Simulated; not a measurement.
# Al2W2B2, a composed functional: a self-consistent calculation at fixed positions

Program: an electronic-structure code (development build), plane waves with its own PAW datasets. The cell is a crystal's, with a point defect. It was generated, and needn't be a real material.

## Input

Lengths are in Å, energies in eV and positions fractional. Keys for the starting density, mixing and convergence are left out.

```yaml
crystal:
  lattice:
    - [3.202838, -0.00644, -0.026305]
    - [1.615404, -7.029807, -0.113637]
    - [0.025487, -0.04483, -3.13214]
  atoms:
    - { symbol: Al, position: [0.91125, 0.170518, 0.728743] }
    - { symbol: W, position: [0.056345, 0.816648, 0.276934] }
    - { symbol: W, position: [0.352164, 0.406486, 0.218622] }
    - { symbol: Al, position: [0.683103, 0.604925, 0.761439] }
    - { symbol: B, position: [0.434155, 0.078383, 0.256744] }
    - { symbol: B, position: [0.508783, 0.942132, 0.755064] }
kpoints:
  mp_grid: { grid: [6, 3, 6], shift: [0.0, 0.5, 0.0] }
magnetization:
  spin_polarized: false
scf:
  occupations: { method: fermi_dirac }
  lower_state_search: "off"
hamiltonian:
  pseudopotentials: { kind: paw }
  xc: { exchange: b88, correlation: none }
basis:
  ecutwfc: 420
```

## Result

- Free energy: -21951.7058 eV per cell, -3658.6176 eV per atom (its zero depends on the PAW datasets)
- Energy extrapolated to zero smearing: -21951.6443 eV per cell
- Valence electrons: 40
- k-points at the start of the run: 56
- Spin: not polarised

Electrons near each atom are the smooth valence density's integral over a sphere (radii in Å: Al 1.40, W 1.40, B 1.15). The spheres may overlap, only waves up to 11 Å⁻¹ are summed, and the values aren't ionic charges.

| Atom | Electrons |
|---|---|
| Al 1 | 2.64 |
| W 2 | 12.69 |
| W 3 | 12.68 |
| Al 4 | 2.87 |
| B 5 | 3.26 |
| B 6 | 3.27 |

Long-wave Fourier components of the smooth valence density, as its integral over the cell times exp(-iG·r), in electrons:

| h k l | d, Å | Re | Im |
|---|---|---|---|
| 0 1 0 | 7.024 | -1.28 | 3.49 |
| 0 2 0 | 3.512 | -0.47 | 12.4 |
| 0 0 1 | 3.131 | 0.16 | -14.0 |
| 1 1 0 | 3.125 | 3.26 | 12.0 |
| 1 0 0 | 3.120 | -0.10 | -8.46 |
| 0 1 1 | 2.890 | -0.28 | 1.10 |
| 0 1 -1 | 2.830 | -3.12 | -4.45 |
| 1 2 0 | 2.648 | -0.87 | 0.29 |
| 1 -1 0 | 2.639 | 4.78 | -4.56 |
| 0 2 1 | 2.371 | 8.41 | 2.01 |
| 0 3 0 | 2.341 | -3.43 | -6.63 |
| 0 2 -1 | 2.305 | -5.97 | -1.28 |
| 1 1 1 | 2.237 | 7.92 | -3.21 |
| 1 0 1 | 2.221 | -7.01 | -2.19 |

This state isn't known to be the ground state.
